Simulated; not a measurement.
# Ta2Nb2F8, r2SCAN: a self-consistent calculation at fixed positions

Program: an electronic-structure code (development build), plane waves with its own PAW datasets. The cell is a known structure type with other elements put in, at an estimated volume. It was generated, and needn't be a real material.

## Input

Lengths are in Å, energies in eV and positions fractional. Keys for the starting density, mixing and convergence are left out.

```yaml
crystal:
  lattice:
    - [0.0, 4.03530398, 0.0]
    - [6.48416521, -2.01765249, 0.0]
    - [2.09993955, 0.0, -6.56414477]
  atoms:
    - { symbol: Ta, position: [0.1055, 0.211, 0.7673] }
    - { symbol: Ta, position: [0.8945, 0.789, 0.2327] }
    - { symbol: Nb, position: [0.1996, 0.3992, 0.1824] }
    - { symbol: Nb, position: [0.8004, 0.6008, 0.8176] }
    - { symbol: F, position: [0.141, 0.282, 0.474] }
    - { symbol: F, position: [0.859, 0.718, 0.526] }
    - { symbol: F, position: [0.262, 0.524, 0.86] }
    - { symbol: F, position: [0.738, 0.476, 0.14] }
    - { symbol: F, position: [0.058, 0.116, 0.134] }
    - { symbol: F, position: [0.942, 0.884, 0.866] }
    - { symbol: F, position: [0.64, 0.28, 0.8] }
    - { symbol: F, position: [0.36, 0.72, 0.2] }
kpoints:
  mp_grid: { grid: [5, 3, 3], shift: [0.5, 0.5, 0.5] }
magnetization:
  spin_polarized: false
scf:
  occupations: { method: fermi_dirac }
  lower_state_search: "off"
hamiltonian:
  pseudopotentials: { kind: paw }
  xc: r2scan
basis:
  ecutwfc: 500
```

## Result

- Free energy: -35485.2762 eV per cell, -2957.1063 eV per atom (its zero depends on the PAW datasets)
- Energy extrapolated to zero smearing: -35485.0411 eV per cell
- Valence electrons: 108
- k-points at the start of the run: 23
- Spin: not polarised

Electrons near each atom are the smooth valence density's integral over a sphere (radii in Å: Ta 1.40, Nb 1.40, F 0.96). The spheres may overlap, only waves up to 11 Å⁻¹ are summed, and the values aren't ionic charges.

| Atom | Electrons |
|---|---|
| Ta 1 | 11.51 |
| Ta 2 | 11.51 |
| Nb 3 | 12.04 |
| Nb 4 | 12.04 |
| F 5 | 6.86 |
| F 6 | 6.86 |
| F 7 | 6.89 |
| F 8 | 6.89 |
| F 9 | 6.85 |
| F 10 | 6.85 |
| F 11 | 6.84 |
| F 12 | 6.84 |

Long-wave Fourier components of the smooth valence density, as its integral over the cell times exp(-iG·r), in electrons:

| h k l | d, Å | Re | Im |
|---|---|---|---|
| 0 0 1 | 6.564 | 19.7 | 0.00 |
| 0 1 0 | 6.176 | -20.5 | 0.00 |
| 0 1 1 | 5.392 | 4.29 | 0.00 |
| 0 1 -1 | 3.939 | -14.2 | 0.00 |
| 1 0 0 | 3.836 | 28.5 | 0.00 |
| 1 -1 0 | 3.836 | 28.5 | 0.00 |
| 1 0 1 | 3.457 | -7.98 | 0.00 |
| 1 -1 -1 | 3.457 | -7.98 | 0.00 |
| 0 1 2 | 3.352 | 2.52 | 0.00 |
| 0 0 2 | 3.282 | -25.7 | 0.00 |
| 0 2 1 | 3.194 | 25.3 | 0.00 |
| 1 0 -1 | 3.183 | 8.35 | 0.00 |
| 1 -1 1 | 3.183 | 8.35 | 0.00 |
| 0 2 0 | 3.088 | -16.2 | 0.00 |

This state isn't known to be the ground state.
